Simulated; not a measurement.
# Ba2PdBi2, a composed functional: a self-consistent calculation at fixed positions

Program: an electronic-structure code (development build), plane waves with its own PAW datasets. The cell is a crystal's, with a point defect. It was generated, and needn't be a real material.

## Input

Lengths are in Å, energies in eV and positions fractional. Keys for the starting density, mixing and convergence are left out.

```yaml
crystal:
  lattice:
    - [4.783299, -0.027412, -0.035109]
    - [-2.415389, 4.09453, 0.026531]
    - [-0.064823, 0.019136, 8.743724]
  atoms:
    - { symbol: Ba, position: [0.02491, 0.011569, 0.990214], spin: 0.0 }
    - { symbol: Ba, position: [0.984793, 0.012995, 0.49478], spin: 0.0 }
    - { symbol: Pd, position: [0.320953, 0.673549, 0.248512], spin: 1.0 }
    - { symbol: Bi, position: [0.325174, 0.668229, 0.752184], spin: 0.0 }
    - { symbol: Bi, position: [0.654881, 0.3279, 0.236892], spin: 0.0 }
kpoints:
  mp_grid: { grid: [3, 3, 1], shift: [0, 0, 0] }
magnetization:
  spin_polarized: true
scf:
  occupations: { method: fermi_dirac }
hamiltonian:
  pseudopotentials: { kind: paw }
  xc:
    exchange: hjs_pbesol
    correlation: pbesol
    exx: { coeff: 0.296, omega: 0.261 }
basis:
  ecutwfc: 420
```

## Result

The hybrid ran on the mesh above. Its free energy and density were then corrected to a 5×5×2 mesh, by adding the change that a PBEsol run showed between the two meshes.

- Free energy: -43312.7849 eV per cell, -8662.5570 eV per atom (its zero depends on the PAW datasets)
- Valence electrons: 68
- k-points at the start of the run: 5
- Spin: collinear
- Total spin moment of the cell: about 0.5 μB

Electrons near each atom are the smooth valence density's integral over a sphere (radii in Å: Ba 1.40, Pd 1.40, Bi 1.40). The spheres may overlap, only waves up to 11 Å⁻¹ are summed, and the values aren't ionic charges. The spin moments are the program's own, from other spheres that don't overlap.

| Atom | Electrons | Spin moment, μB |
|---|---|---|
| Ba 1 | 7.39 | 0.02 |
| Ba 2 | 7.37 | 0.01 |
| Pd 3 | 17.35 | -0.01 |
| Bi 4 | 12.92 | 0.31 |
| Bi 5 | 13.03 | -0.01 |

Long-wave Fourier components of the smooth valence density, as its integral over the cell times exp(-iG·r), in electrons:

| h k l | d, Å | Re | Im |
|---|---|---|---|
| 0 0 1 | 8.743 | 1.48 | -16.7 |
| 0 0 2 | 4.372 | -24.8 | -0.68 |
| 1 -1 0 | 4.147 | -8.63 | 11.4 |
| 1 0 0 | 4.106 | -6.21 | -13.9 |
| 0 1 0 | 4.081 | -6.02 | 11.7 |
| 1 -1 -1 | 3.769 | 5.41 | -9.18 |
| 1 0 -1 | 3.732 | -5.10 | -7.73 |
| 1 -1 1 | 3.725 | -6.25 | 5.65 |
| 0 1 1 | 3.704 | -5.43 | 5.67 |
| 1 0 1 | 3.701 | 3.84 | 6.18 |
| 0 1 -1 | 3.692 | 4.41 | -6.53 |
| 1 -1 -2 | 3.031 | 23.2 | -9.96 |
| 1 0 -2 | 3.009 | 18.7 | 9.53 |
| 0 1 2 | 2.989 | 18.5 | -9.55 |

This state isn't known to be the ground state.
